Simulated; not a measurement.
# Au2Sb4, a composed functional: a self-consistent calculation at fixed positions

Program: an electronic-structure code (development build), plane waves with its own PAW datasets. The cell is disordered. It was generated, and needn't be a real material.

## Input

Lengths are in Å, energies in eV and positions fractional. Keys for the starting density, mixing and convergence are left out.

```yaml
crystal:
  lattice:
    - [4.747717, 0.289014, -0.058332]
    - [-0.86915, 5.578288, 0.724064]
    - [-1.063481, -0.913907, 5.407099]
  atoms:
    - { symbol: Au, position: [0.66653, 0.406805, 0.513648] }
    - { symbol: Au, position: [0.791123, 0.05218, 0.167991] }
    - { symbol: Sb, position: [0.647423, 0.90511, 0.634971] }
    - { symbol: Sb, position: [0.145505, 0.644269, 0.323984] }
    - { symbol: Sb, position: [0.193661, 0.189171, 0.717318] }
    - { symbol: Sb, position: [0.569825, 0.563853, 0.009474] }
kpoints:
  mp_grid: { grid: [4, 3, 4], shift: [0.0, 0.5, 0.5] }
magnetization:
  spin_polarized: false
scf:
  occupations: { method: fermi_dirac, width: 0.0289 }
  lower_state_search: "off"
hamiltonian:
  pseudopotentials: { kind: paw }
  xc: { exchange: r2scan, correlation: pbesol }
basis:
  ecutwfc: 500
```

## Result

- Free energy: -52385.8437 eV per cell, -8730.9739 eV per atom (its zero depends on the PAW datasets)
- Energy extrapolated to zero smearing: -52385.8410 eV per cell
- Valence electrons: 98
- k-points at the start of the run: 24
- Spin: not polarised

Electrons near each atom are the smooth valence density's integral over a sphere (radii in Å: Au 1.40, Sb 1.40). The spheres may overlap, only waves up to 11 Å⁻¹ are summed, and the values aren't ionic charges.

| Atom | Electrons |
|---|---|
| Au 1 | 17.93 |
| Au 2 | 17.80 |
| Sb 3 | 13.14 |
| Sb 4 | 13.07 |
| Sb 5 | 13.07 |
| Sb 6 | 13.11 |

Long-wave Fourier components of the smooth valence density, as its integral over the cell times exp(-iG·r), in electrons:

| h k l | d, Å | Re | Im |
|---|---|---|---|
| 0 1 0 | 5.664 | -2.33 | -4.19 |
| 0 0 1 | 5.457 | -12.0 | -3.18 |
| 1 0 0 | 4.626 | -10.1 | 22.2 |
| 0 1 -1 | 3.988 | -4.81 | -0.25 |
| 1 0 -1 | 3.972 | -7.25 | 9.50 |
| 0 1 1 | 3.874 | 14.4 | 8.16 |
| 1 -1 0 | 3.769 | 8.09 | 9.78 |
| 1 1 0 | 3.422 | 11.3 | 3.87 |
| 1 -1 -1 | 3.353 | 7.28 | -5.45 |
| 1 0 1 | 3.207 | 5.92 | -9.57 |
| 1 1 -1 | 3.159 | -16.1 | 19.5 |
| 1 -1 1 | 2.899 | 16.0 | 26.8 |
| 0 2 0 | 2.832 | 14.1 | -8.72 |
| 0 0 2 | 2.728 | -0.21 | -16.8 |

This state isn't known to be the ground state.
